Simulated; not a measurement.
# Pt2Al4GaSn, r2SCAN: a self-consistent calculation at fixed positions

Program: an electronic-structure code (development build), plane waves with its own PAW datasets. The cell is a stack of two films. It was generated, and needn't be a real material.

## Input

Lengths are in Å, energies in eV and positions fractional. Keys for the starting density, mixing and convergence are left out.

```yaml
crystal:
  lattice:
    - [3.993914, 0.052094, -0.035808]
    - [1.951842, -3.327218, -0.020044]
    - [-0.100967, 0.006969, 11.176462]
  atoms:
    - { symbol: Pt, position: [0.647291, 0.055317, 0.174337] }
    - { symbol: Pt, position: [0.957063, 0.427537, 0.528101] }
    - { symbol: Al, position: [0.984319, 0.398215, 0.263484] }
    - { symbol: Al, position: [0.265157, 0.767986, 0.605094] }
    - { symbol: Al, position: [0.315462, 0.75219, 0.082789] }
    - { symbol: Al, position: [0.602577, 0.104604, 0.437518] }
    - { symbol: Ga, position: [0.129689, 0.814013, 0.79448] }
    - { symbol: Sn, position: [0.462518, 0.202804, 0.921873] }
kpoints:
  mp_grid: { grid: [5, 5, 2], shift: [0.0, 0.5, 0.5] }
magnetization:
  spin_polarized: false
scf:
  occupations: { method: fermi_dirac, width: 0.0716 }
  lower_state_search: "off"
hamiltonian:
  pseudopotentials: { kind: paw }
  xc: r2scan
basis:
  ecutwfc: 500
```

## Result

- Free energy: -37066.5454 eV per cell, -4633.3182 eV per atom (its zero depends on the PAW datasets)
- Energy extrapolated to zero smearing: -37066.5185 eV per cell
- Valence electrons: 75
- k-points at the start of the run: 25
- Spin: not polarised

Electrons near each atom are the smooth valence density's integral over a sphere (radii in Å: Pt 1.40, Al 1.40, Ga 1.40, Sn 1.40). The spheres may overlap, only waves up to 11 Å⁻¹ are summed, and the values aren't ionic charges.

| Atom | Electrons |
|---|---|
| Pt 1 | 17.40 |
| Pt 2 | 17.41 |
| Al 3 | 2.29 |
| Al 4 | 2.69 |
| Al 5 | 2.41 |
| Al 6 | 2.28 |
| Ga 7 | 12.21 |
| Sn 8 | 12.46 |

Long-wave Fourier components of the smooth valence density, as its integral over the cell times exp(-iG·r), in electrons:

| h k l | d, Å | Re | Im |
|---|---|---|---|
| 0 0 1 | 11.175 | 3.62 | 2.68 |
| 0 0 2 | 5.588 | 3.14 | -3.97 |
| 0 0 3 | 3.725 | -30.3 | 11.2 |
| 1 0 0 | 3.471 | 2.05 | 2.80 |
| 1 1 0 | 3.391 | -7.39 | 14.4 |
| 0 1 0 | 3.352 | 6.96 | -8.38 |
| 1 0 -1 | 3.329 | -36.1 | -13.1 |
| 1 0 1 | 3.301 | -4.15 | 7.35 |
| 1 1 -1 | 3.260 | 1.45 | 10.9 |
| 1 1 1 | 3.231 | 10.1 | 28.1 |
| 0 1 -1 | 3.212 | 25.6 | 5.17 |
| 0 1 1 | 3.210 | 10.3 | -7.65 |
| 1 0 -2 | 2.968 | -8.93 | 3.59 |
| 1 0 2 | 2.929 | 15.0 | 0.49 |

This state isn't known to be the ground state.
